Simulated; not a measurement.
# Ni4Ga4, r2SCAN: a self-consistent calculation at fixed positions

Program: an electronic-structure code (development build), plane waves with its own PAW datasets. The cell is a known structure type with other elements put in, then strained and with its atoms displaced. It was generated, and needn't be a real material.

## Input

Lengths are in Å, energies in eV and positions fractional. Keys for the starting density, mixing and convergence are left out.

```yaml
crystal:
  lattice:
    - [6.189361, 0.029412, -0.063553]
    - [0.026274, 5.527249, 0.125082]
    - [-0.035313, 0.0778, 3.517612]
  atoms:
    - { symbol: Ni, position: [0.209154, 0.96479, 0.209929] }
    - { symbol: Ni, position: [0.771428, 0.962266, 0.730973] }
    - { symbol: Ni, position: [0.708028, 0.467609, 0.755094] }
    - { symbol: Ni, position: [0.300245, 0.473358, 0.189968] }
    - { symbol: Ga, position: [0.636069, 0.177571, 0.220916] }
    - { symbol: Ga, position: [0.430308, 0.791079, 0.722903] }
    - { symbol: Ga, position: [0.097644, 0.299445, 0.760279] }
    - { symbol: Ga, position: [0.908336, 0.691137, 0.253422] }
kpoints:
  mp_grid: { grid: [3, 3, 5], shift: [0.0, 0.0, 0.0] }
magnetization:
  spin_polarized: false
scf:
  occupations: { method: fermi_dirac }
  lower_state_search: "off"
hamiltonian:
  pseudopotentials: { kind: paw }
  xc: r2scan
basis:
  ecutwfc: 500
```

## Result

- Free energy: -38542.7617 eV per cell, -4817.8452 eV per atom (its zero depends on the PAW datasets)
- Energy extrapolated to zero smearing: -38542.6796 eV per cell
- Valence electrons: 124
- k-points at the start of the run: 23
- Spin: not polarised

Electrons near each atom are the smooth valence density's integral over a sphere (radii in Å: Ni 1.38, Ga 1.40). The spheres may overlap, only waves up to 11 Å⁻¹ are summed, and the values aren't ionic charges.

| Atom | Electrons |
|---|---|
| Ni 1 | 17.57 |
| Ni 2 | 17.90 |
| Ni 3 | 17.77 |
| Ni 4 | 17.65 |
| Ga 5 | 12.29 |
| Ga 6 | 12.20 |
| Ga 7 | 12.12 |
| Ga 8 | 12.15 |

Long-wave Fourier components of the smooth valence density, as its integral over the cell times exp(-iG·r), in electrons:

| h k l | d, Å | Re | Im |
|---|---|---|---|
| 1 0 0 | 6.188 | -1.97 | 4.15 |
| 0 1 0 | 5.523 | 0.02 | 1.98 |
| 1 1 0 | 4.141 | 3.77 | 2.32 |
| 1 -1 0 | 4.100 | 2.59 | 2.31 |
| 0 0 1 | 3.514 | 8.34 | 1.42 |
| 2 0 0 | 3.094 | -37.2 | -4.29 |
| 1 0 -1 | 3.083 | 30.7 | -4.24 |
| 1 0 1 | 3.029 | -31.3 | -11.5 |
| 0 1 1 | 3.027 | -2.70 | -6.01 |
| 0 1 -1 | 2.906 | -4.21 | -2.55 |
| 0 2 0 | 2.761 | 21.4 | 17.7 |
| 1 -1 -1 | 2.732 | 27.6 | -4.58 |
| 2 1 0 | 2.711 | -31.5 | -0.95 |
| 1 1 1 | 2.706 | 28.3 | -2.35 |

This state isn't known to be the ground state.
